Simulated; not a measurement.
# CaTiO3Dy2As4Cu2, r2SCAN: a self-consistent calculation at fixed positions

Program: an electronic-structure code (development build), plane waves with its own PAW datasets. The cell is a stack of two films. It was generated, and needn't be a real material.

## Input

Lengths are in Å, energies in eV and positions fractional. Keys for the starting density, mixing and convergence are left out.

```yaml
crystal:
  lattice:
    - [3.949397, 0.007703, 0.005905]
    - [0.007703, 3.946261, 0.006434]
    - [0.021397, 0.023314, 14.294469]
  atoms:
    - { symbol: Ca, position: [0.248281, 0.477045, 0.205678] }
    - { symbol: Ti, position: [0.746701, 0.028117, 0.052745] }
    - { symbol: O, position: [0.743443, 0.008008, 0.194071] }
    - { symbol: O, position: [0.278141, 0.040859, 0.065448] }
    - { symbol: O, position: [0.721282, 0.490356, 0.059265] }
    - { symbol: Dy, position: [0.685265, 0.080011, 0.754418] }
    - { symbol: Dy, position: [0.093079, 0.577418, 0.40085] }
    - { symbol: As, position: [0.137193, 0.082273, 0.588047] }
    - { symbol: As, position: [0.640053, 0.581877, 0.572468] }
    - { symbol: As, position: [0.095105, 0.570604, 0.822196] }
    - { symbol: As, position: [0.613155, 0.046036, 0.32512] }
    - { symbol: Cu, position: [0.162219, 0.033436, 0.931154] }
    - { symbol: Cu, position: [0.604384, 0.632983, 0.941511] }
kpoints:
  mp_grid: { grid: [5, 5, 2], shift: [0.5, 0.0, 0.0] }
magnetization:
  spin_polarized: false
scf:
  occupations: { method: fermi_dirac }
  lower_state_search: standard
hamiltonian:
  pseudopotentials: { kind: paw }
  xc: r2scan
basis:
  ecutwfc: 500
```

## Result

- Free energy: -59988.8153 eV per cell, -4614.5243 eV per atom (its zero depends on the PAW datasets)
- Energy extrapolated to zero smearing: -59988.4738 eV per cell
- Valence electrons: 178
- k-points at the start of the run: 26
- Spin: not polarised

Electrons near each atom are the smooth valence density's integral over a sphere (radii in Å: Ca 1.40, Ti 1.40, O 0.95, Dy 1.40, As 1.40, Cu 1.40). The spheres may overlap, only waves up to 11 Å⁻¹ are summed, and the values aren't ionic charges.

| Atom | Electrons |
|---|---|
| Ca 1 | 8.38 |
| Ti 2 | 11.95 |
| O 3 | 5.69 |
| O 4 | 5.77 |
| O 5 | 5.81 |
| Dy 6 | 17.88 |
| Dy 7 | 17.88 |
| As 8 | 13.94 |
| As 9 | 13.94 |
| As 10 | 14.33 |
| As 11 | 14.35 |
| Cu 12 | 18.88 |
| Cu 13 | 19.07 |

Long-wave Fourier components of the smooth valence density, as its integral over the cell times exp(-iG·r), in electrons:

| h k l | d, Å | Re | Im |
|---|---|---|---|
| 0 0 1 | 14.294 | 20.0 | 13.9 |
| 0 0 2 | 7.147 | 15.6 | 19.8 |
| 0 0 3 | 4.765 | 13.3 | 13.7 |
| 1 0 0 | 3.949 | 1.07 | 9.69 |
| 0 1 0 | 3.946 | 12.2 | 5.72 |
| 1 0 1 | 3.810 | -9.54 | 8.99 |
| 0 1 1 | 3.807 | 12.4 | 5.89 |
| 1 0 -1 | 3.804 | -5.97 | 0.68 |
| 0 1 -1 | 3.801 | 14.6 | -0.87 |
| 0 0 4 | 3.574 | -8.34 | -10.5 |
| 1 0 2 | 3.461 | 15.2 | 2.20 |
| 0 1 2 | 3.459 | -23.6 | 2.28 |
| 1 0 -2 | 3.452 | -10.7 | -16.9 |
| 0 1 -2 | 3.450 | 7.25 | 25.2 |

This state isn't known to be the ground state.
